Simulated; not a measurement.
# Al2Cd2Sb2F2, r2SCAN: a self-consistent calculation at fixed positions

Program: an electronic-structure code (development build), plane waves with its own PAW datasets. The cell is a known structure type with other elements put in, then strained and with its atoms displaced. It was generated, and needn't be a real material.

## Input

Lengths are in Å, energies in eV and positions fractional. Keys for the starting density, mixing and convergence are left out.

```yaml
crystal:
  lattice:
    - [4.155604, -0.004797, 0.010574]
    - [-0.004797, 4.166601, 0.007297]
    - [0.022491, 0.01552, 8.900217]
  atoms:
    - { symbol: Al, position: [0.248608, 0.248626, 0.361203] }
    - { symbol: Al, position: [0.747124, 0.750511, 0.639994] }
    - { symbol: Cd, position: [0.25227, 0.758982, 0.99878] }
    - { symbol: Cd, position: [0.748332, 0.254262, 0.001354] }
    - { symbol: Sb, position: [0.240769, 0.254407, 0.815493] }
    - { symbol: Sb, position: [0.750595, 0.760022, 0.180487] }
    - { symbol: F, position: [0.252391, 0.751779, 0.497395] }
    - { symbol: F, position: [0.745675, 0.247958, 0.497709] }
kpoints:
  mp_grid: { grid: [4, 4, 2], shift: [0.0, 0.0, 0.5] }
magnetization:
  spin_polarized: false
scf:
  occupations: { method: fermi_dirac, width: 0.011 }
  lower_state_search: "off"
hamiltonian:
  pseudopotentials: { kind: paw }
  xc: r2scan
basis:
  ecutwfc: 500
```

## Result

- Free energy: -32232.0950 eV per cell, -4029.0119 eV per atom (its zero depends on the PAW datasets)
- Energy extrapolated to zero smearing: -32232.0930 eV per cell
- Valence electrons: 90
- k-points at the start of the run: 16
- Spin: not polarised

Electrons near each atom are the smooth valence density's integral over a sphere (radii in Å: Al 1.40, Cd 1.40, Sb 1.40, F 0.96). The spheres may overlap, only waves up to 11 Å⁻¹ are summed, and the values aren't ionic charges.

| Atom | Electrons |
|---|---|
| Al 1 | 1.54 |
| Al 2 | 1.53 |
| Cd 3 | 19.15 |
| Cd 4 | 19.16 |
| Sb 5 | 13.34 |
| Sb 6 | 13.36 |
| F 7 | 6.68 |
| F 8 | 6.68 |

Long-wave Fourier components of the smooth valence density, as its integral over the cell times exp(-iG·r), in electrons:

| h k l | d, Å | Re | Im |
|---|---|---|---|
| 0 0 1 | 8.900 | 32.6 | -0.07 |
| 0 0 2 | 4.450 | 29.4 | -0.02 |
| 0 1 0 | 4.167 | 1.03 | -0.04 |
| 1 0 0 | 4.156 | 0.03 | 0.01 |
| 0 1 1 | 3.779 | 17.9 | -0.64 |
| 1 0 1 | 3.773 | 18.1 | 0.76 |
| 0 1 -1 | 3.768 | -17.0 | 1.08 |
| 1 0 -1 | 3.758 | -17.7 | -0.25 |
| 0 1 2 | 3.047 | 14.2 | -0.26 |
| 1 0 2 | 3.045 | 13.8 | 0.69 |
| 0 1 -2 | 3.036 | -13.4 | 0.92 |
| 1 0 -2 | 3.030 | -15.6 | -0.03 |
| 0 0 3 | 2.967 | -0.12 | -1.18 |
| 1 -1 0 | 2.946 | -19.2 | 0.17 |

This state isn't known to be the ground state.
